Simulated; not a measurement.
# ClSr2N, r2SCAN: a self-consistent calculation at fixed positions

Program: an electronic-structure code (development build), plane waves with its own PAW datasets. The cell is a known structure type with other elements put in, then strained and with its atoms displaced. It was generated, and needn't be a real material.

## Input

Lengths are in Å, energies in eV and positions fractional. Keys for the starting density, mixing and convergence are left out.

```yaml
crystal:
  lattice:
    - [1.919882, 3.324325, -0.00014]
    - [-1.920765, 3.324835, 1.5e-05]
    - [-1.920768, 1.108306, 7.376042]
  atoms:
    - { symbol: Cl, position: [0.956091, 0.005612, 0.99614] }
    - { symbol: Sr, position: [0.309937, 0.461174, 0.8108] }
    - { symbol: Sr, position: [0.721495, 0.565461, 0.147471] }
    - { symbol: "N", position: [0.449752, 0.087826, 0.449635] }
kpoints:
  mp_grid: { grid: [6, 6, 3], shift: [0.0, 0.0, 0.0] }
magnetization:
  spin_polarized: false
scf:
  occupations: { method: fermi_dirac }
  lower_state_search: "off"
hamiltonian:
  pseudopotentials: { kind: paw }
  xc: r2scan
basis:
  ecutwfc: 500
```

## Result

- Free energy: -8575.5363 eV per cell, -2143.8841 eV per atom (its zero depends on the PAW datasets)
- Energy extrapolated to zero smearing: -8575.4600 eV per cell
- Valence electrons: 32
- k-points at the start of the run: 56
- Spin: not polarised

Electrons near each atom are the smooth valence density's integral over a sphere (radii in Å: Cl 1.28, Sr 1.40, N 1.02). The spheres may overlap, only waves up to 11 Å⁻¹ are summed, and the values aren't ionic charges.

| Atom | Electrons |
|---|---|
| Cl 1 | 6.73 |
| Sr 2 | 8.32 |
| Sr 3 | 8.41 |
| N 4 | 4.26 |

Long-wave Fourier components of the smooth valence density, as its integral over the cell times exp(-iG·r), in electrons:

| h k l | d, Å | Re | Im |
|---|---|---|---|
| 0 0 1 | 7.376 | 9.78 | -0.32 |
| 0 0 2 | 3.688 | 2.05 | 1.07 |
| 0 1 1 | 3.289 | -1.56 | 0.77 |
| 1 0 0 | 3.288 | -2.54 | 0.27 |
| 1 1 0 | 3.288 | -0.26 | 1.87 |
| 0 1 0 | 3.185 | -2.58 | -1.16 |
| 1 0 -1 | 3.185 | -2.23 | 3.22 |
| 1 1 1 | 3.184 | -1.69 | 1.70 |
| 0 1 2 | 2.851 | 13.0 | 1.49 |
| 1 0 1 | 2.850 | 11.7 | 3.07 |
| 1 1 -1 | 2.850 | 12.9 | -3.20 |
| 0 1 -1 | 2.659 | -4.71 | 3.30 |
| 1 0 -2 | 2.659 | -4.94 | 3.54 |
| 1 1 2 | 2.658 | -6.40 | -0.80 |

This state isn't known to be the ground state.
